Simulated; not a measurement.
# NdO7Nb2, PBE: a self-consistent calculation at fixed positions

Program: an electronic-structure code (development build), plane waves with its own PAW datasets. The system is an isolated atom, molecule or cluster in a periodic box.

## Input

Lengths are in Å, energies in eV and positions fractional. Keys for the starting density, mixing and convergence are left out.

```yaml
crystal:
  lattice:
    - [14.991774, 0.0, 0.0]
    - [0.0, 14.742259, 0.0]
    - [0.0, 0.0, 18.72169]
  atoms:
    - { symbol: Nd, position: [0.444332759, 0.508619718, 0.495392073] }
    - { symbol: O, position: [0.457502507, 0.436876591, 0.607903049] }
    - { symbol: Nb, position: [0.554093762, 0.459606845, 0.660192962] }
    - { symbol: O, position: [0.558250204, 0.357856491, 0.718208508] }
    - { symbol: O, position: [0.516396194, 0.565396297, 0.712812037] }
    - { symbol: O, position: [0.64809948, 0.442892481, 0.604638769] }
    - { symbol: O, position: [0.401832904, 0.642143509, 0.548386317] }
    - { symbol: O, position: [0.363730853, 0.488861937, 0.394890629] }
    - { symbol: Nb, position: [0.35190052, 0.586600338, 0.336873946] }
    - { symbol: O, position: [0.457149134, 0.562493644, 0.281791492] }
kpoints:
  mp_grid: { grid: [1, 1, 1], shift: [0.0, 0.0, 0.0] }
magnetization:
  spin_polarized: false
scf:
  occupations: { method: fermi_dirac }
  lower_state_search: "off"
hamiltonian:
  pseudopotentials: { kind: paw }
  xc: pbe
basis:
  ecutwfc: 420
```

## Result

- Free energy: -20398.6031 eV per cell, -2039.8603 eV per atom (its zero depends on the PAW datasets)
- Energy extrapolated to zero smearing: -20398.1431 eV per cell
- Valence electrons: 82
- k-points at the start of the run: 1
- Spin: not polarised

Electrons near each atom are the smooth valence density's integral over a sphere (radii in Å: Nd 1.40, O 0.95, Nb 1.40). The spheres may overlap, only waves up to 11 Å⁻¹ are summed, and the values aren't ionic charges.

| Atom | Electrons |
|---|---|
| Nd 1 | 11.49 |
| O 2 | 5.72 |
| Nb 3 | 12.83 |
| O 4 | 5.51 |
| O 5 | 5.45 |
| O 6 | 5.63 |
| O 7 | 5.32 |
| O 8 | 5.70 |
| Nb 9 | 11.66 |
| O 10 | 5.45 |

Long-wave Fourier components of the smooth valence density, as its integral over the cell times exp(-iG·r), in electrons:

| h k l | d, Å | Re | Im |
|---|---|---|---|
| 0 0 1 | 18.722 | -50.3 | 11.6 |
| 1 0 0 | 14.992 | -67.3 | -13.6 |
| 0 1 0 | 14.742 | -71.5 | 3.71 |
| 1 0 1 | 11.702 | 21.1 | -2.62 |
| 1 0 -1 | 11.702 | 60.1 | 25.1 |
| 0 1 1 | 11.582 | 57.7 | -11.9 |
| 0 1 -1 | 11.582 | 31.1 | 5.78 |
| 1 1 0 | 10.511 | 70.3 | 9.86 |
| 1 -1 0 | 10.511 | 47.1 | 13.6 |
| 0 0 2 | 9.361 | -5.29 | -11.9 |
| 1 1 1 | 9.166 | -35.9 | 2.95 |
| 1 1 -1 | 9.166 | -49.7 | -17.8 |
| 1 -1 1 | 9.166 | -1.48 | 0.26 |
| 1 -1 -1 | 9.166 | -56.7 | -22.9 |

This state isn't known to be the ground state.
